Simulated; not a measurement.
# Mn2S4In4, PBE: a self-consistent calculation at fixed positions

Program: an electronic-structure code (development build), plane waves with its own PAW datasets. The cell is a known structure type with other elements put in, at an estimated volume. It was generated, and needn't be a real material.

## Input

Lengths are in Å, energies in eV and positions fractional. Keys for the starting density, mixing and convergence are left out.

```yaml
crystal:
  lattice:
    - [0.0, 0.0, 5.816551]
    - [6.525381, 0.0, 0.0]
    - [3.262691, 5.947397, -2.908275]
  atoms:
    - { symbol: Mn, position: [0.25, 0.0, 0.0] }
    - { symbol: Mn, position: [0.75, 0.0, 0.0] }
    - { symbol: S, position: [0.8965, 0.2988, 0.793] }
    - { symbol: S, position: [0.1035, 0.7012, 0.207] }
    - { symbol: S, position: [0.6035, 0.0918, 0.207] }
    - { symbol: S, position: [0.3965, 0.9082, 0.793] }
    - { symbol: In, position: [0.1478, 0.1972, 0.2956] }
    - { symbol: In, position: [0.8522, 0.8028, 0.7044] }
    - { symbol: In, position: [0.3522, 0.4928, 0.7044] }
    - { symbol: In, position: [0.6478, 0.5072, 0.2956] }
kpoints:
  mp_grid: { grid: [4, 3, 3], shift: [0.5, 0.0, 0.5] }
magnetization:
  spin_polarized: false
scf:
  occupations: { method: fermi_dirac }
  lower_state_search: "off"
hamiltonian:
  pseudopotentials: { kind: paw }
  xc: pbe
basis:
  ecutwfc: 420
```

## Result

- Free energy: -33798.8768 eV per cell, -3379.8877 eV per atom (its zero depends on the PAW datasets)
- Energy extrapolated to zero smearing: -33798.7463 eV per cell
- Valence electrons: 106
- k-points at the start of the run: 12
- Spin: not polarised

Electrons near each atom are the smooth valence density's integral over a sphere (radii in Å: Mn 1.40, S 1.32, In 1.40). The spheres may overlap, only waves up to 11 Å⁻¹ are summed, and the values aren't ionic charges.

| Atom | Electrons |
|---|---|
| Mn 1 | 14.78 |
| Mn 2 | 14.78 |
| S 3 | 5.35 |
| S 4 | 5.35 |
| S 5 | 5.35 |
| S 6 | 5.35 |
| In 7 | 11.30 |
| In 8 | 11.30 |
| In 9 | 11.30 |
| In 10 | 11.30 |

Long-wave Fourier components of the smooth valence density, as its integral over the cell times exp(-iG·r), in electrons:

| h k l | d, Å | Re | Im |
|---|---|---|---|
| 0 0 1 | 5.947 | 19.7 | 0.00 |
| 0 1 0 | 5.721 | 17.3 | 0.00 |
| 0 1 1 | 5.721 | 17.3 | 0.00 |
| 1 -1 -2 | 3.507 | -15.1 | 0.00 |
| 1 1 1 | 3.507 | -15.1 | 0.00 |
| 1 1 -1 | 3.507 | 15.1 | 0.00 |
| 1 -1 0 | 3.507 | 15.1 | 0.00 |
| 0 1 2 | 3.389 | 38.2 | 0.00 |
| 0 1 -1 | 3.389 | 38.2 | 0.00 |
| 0 2 1 | 3.263 | 0.81 | 0.00 |
| 0 0 2 | 2.974 | -13.3 | 0.00 |
| 2 0 -1 | 2.908 | 18.8 | 0.00 |
| 0 2 0 | 2.861 | 21.1 | 0.00 |
| 0 2 2 | 2.861 | 21.1 | 0.00 |

This state isn't known to be the ground state.
